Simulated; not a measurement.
# GaO2Cu, PBE0: a self-consistent calculation at fixed positions

Program: an electronic-structure code (development build), plane waves with its own PAW datasets. The cell is strained, with displaced atoms. It was generated, and needn't be a real material.

## Input

Lengths are in Å, energies in eV and positions fractional. Keys for the starting density, mixing and convergence are left out.

```yaml
crystal:
  lattice:
    - [0.785996, -1.341277, -2.628823]
    - [0.017557, 1.588994, -2.64963]
    - [5.219165, 1.351348, 2.594493]
  atoms:
    - { symbol: Ga, position: [0.49428, 0.524075, 0.507867] }
    - { symbol: O, position: [0.113867, 0.077147, 0.327348] }
    - { symbol: O, position: [0.904334, 0.848464, 0.68232] }
    - { symbol: Cu, position: [0.995516, 0.998396, 0.996399], spin: 1.0 }
kpoints:
  mp_grid: { grid: [4, 4, 2], shift: [0, 0, 0] }
magnetization:
  spin_polarized: true
scf:
  occupations: { method: fermi_dirac, width: 0.059 }
hamiltonian:
  pseudopotentials: { kind: paw }
  xc: pbe0
basis:
  ecutwfc: 420
```

## Result

The hybrid ran on the mesh above. Its free energy and density were then corrected to a 7×7×3 mesh, by adding the change that a PBE run showed between the two meshes.

- Free energy: -11542.8031 eV per cell, -2885.7008 eV per atom (its zero depends on the PAW datasets)
- Valence electrons: 44
- k-points at the start of the run: 20
- Spin: collinear, with every site's spin moment under 0.01 μB

Electrons near each atom are the smooth valence density's integral over a sphere (radii in Å: Ga 1.40, O 0.95, Cu 1.40). The spheres may overlap, only waves up to 11 Å⁻¹ are summed, and the values aren't ionic charges.

| Atom | Electrons |
|---|---|
| Ga 1 | 12.65 |
| O 2 | 5.76 |
| O 3 | 5.81 |
| Cu 4 | 18.95 |

Long-wave Fourier components of the smooth valence density, as the integral over the cell of the density times exp(-iG·r), in electrons:

| h k l | d, Å | Re | Im |
|---|---|---|---|
| 0 0 1 | 5.732 | 1.18 | 1.09 |
| 0 0 2 | 2.866 | 17.7 | 0.12 |
| 1 1 -1 | 2.636 | 11.7 | 2.12 |
| 0 1 0 | 2.621 | 11.4 | 2.84 |
| 1 0 0 | 2.593 | 11.7 | -0.28 |
| 1 1 0 | 2.560 | 23.1 | -0.14 |
| 0 1 -1 | 2.530 | 23.5 | -0.45 |
| 1 0 -1 | 2.501 | 22.9 | 0.71 |
| 0 1 1 | 2.260 | 13.6 | -2.45 |
| 1 1 -2 | 2.258 | 14.0 | -1.72 |
| 1 0 1 | 2.245 | 13.8 | 1.09 |
| 1 1 1 | 2.122 | -1.51 | 1.02 |
| 0 1 -2 | 2.095 | -1.43 | -1.88 |
| 1 0 -2 | 2.077 | -1.51 | -1.20 |

This state isn't known to be the ground state.
